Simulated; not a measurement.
# ZnF, a composed functional: a self-consistent calculation at fixed positions

Program: an electronic-structure code (development build), plane waves with its own PAW datasets. The cell is a known structure type with other elements put in, then strained and with its atoms displaced. It was generated, and needn't be a real material.

## Input

Lengths are in Å, energies in eV and positions fractional. Keys for the starting density, mixing and convergence are left out.

```yaml
crystal:
  lattice:
    - [-0.005643, 2.113038, 2.112955]
    - [2.107872, -0.004706, 2.112017]
    - [2.100842, 2.10507, 0.002325]
  atoms:
    - { symbol: Zn, position: [0.990092, 0.012807, 0.993667] }
    - { symbol: F, position: [0.509874, 0.537309, 0.479237] }
kpoints:
  mp_grid: { grid: [7, 7, 7], shift: [0.0, 0.5, 0.0] }
magnetization:
  spin_polarized: false
scf:
  occupations: { method: methfessel_paxton, width: 0.1331 }
  lower_state_search: "off"
hamiltonian:
  pseudopotentials: { kind: paw }
  xc: { exchange: r2scan, correlation: pbe }
basis:
  ecutwfc: 500
```

## Result

- Free energy: -4133.0172 eV per cell, -2066.5086 eV per atom (its zero depends on the PAW datasets)
- Energy extrapolated to zero smearing: -4133.0170 eV per cell
- Valence electrons: 19
- k-points at the start of the run: 172
- Spin: not polarised

Electrons near each atom are the smooth valence density's integral over a sphere (radii in Å: Zn 1.40, F 0.96). The spheres may overlap, only waves up to 11 Å⁻¹ are summed, and the values aren't ionic charges.

| Atom | Electrons |
|---|---|
| Zn 1 | 11.57 |
| F 2 | 6.84 |

Long-wave Fourier components of the smooth valence density, as its integral over the cell times exp(-iG·r), in electrons:

| h k l | d, Å | Re | Im |
|---|---|---|---|
| 1 0 0 | 2.442 | 2.69 | 0.76 |
| 0 1 0 | 2.441 | 2.80 | 0.50 |
| 1 1 1 | 2.433 | 2.75 | 0.94 |
| 0 0 1 | 2.430 | 2.72 | -0.32 |
| 1 0 1 | 2.111 | 10.9 | 0.97 |
| 1 1 0 | 2.111 | 10.8 | -1.36 |
| 0 1 1 | 2.107 | 10.9 | -0.71 |
| 1 -1 0 | 1.496 | 7.51 | 1.16 |
| 2 1 1 | 1.494 | 7.50 | -0.20 |
| 1 2 1 | 1.492 | 7.35 | -1.33 |
| 0 1 -1 | 1.492 | 7.36 | -1.54 |
| 1 0 -1 | 1.491 | 7.51 | -0.40 |
| 1 1 2 | 1.487 | 7.53 | 0.20 |
| 2 0 1 | 1.276 | 2.04 | 0.65 |

This state isn't known to be the ground state.
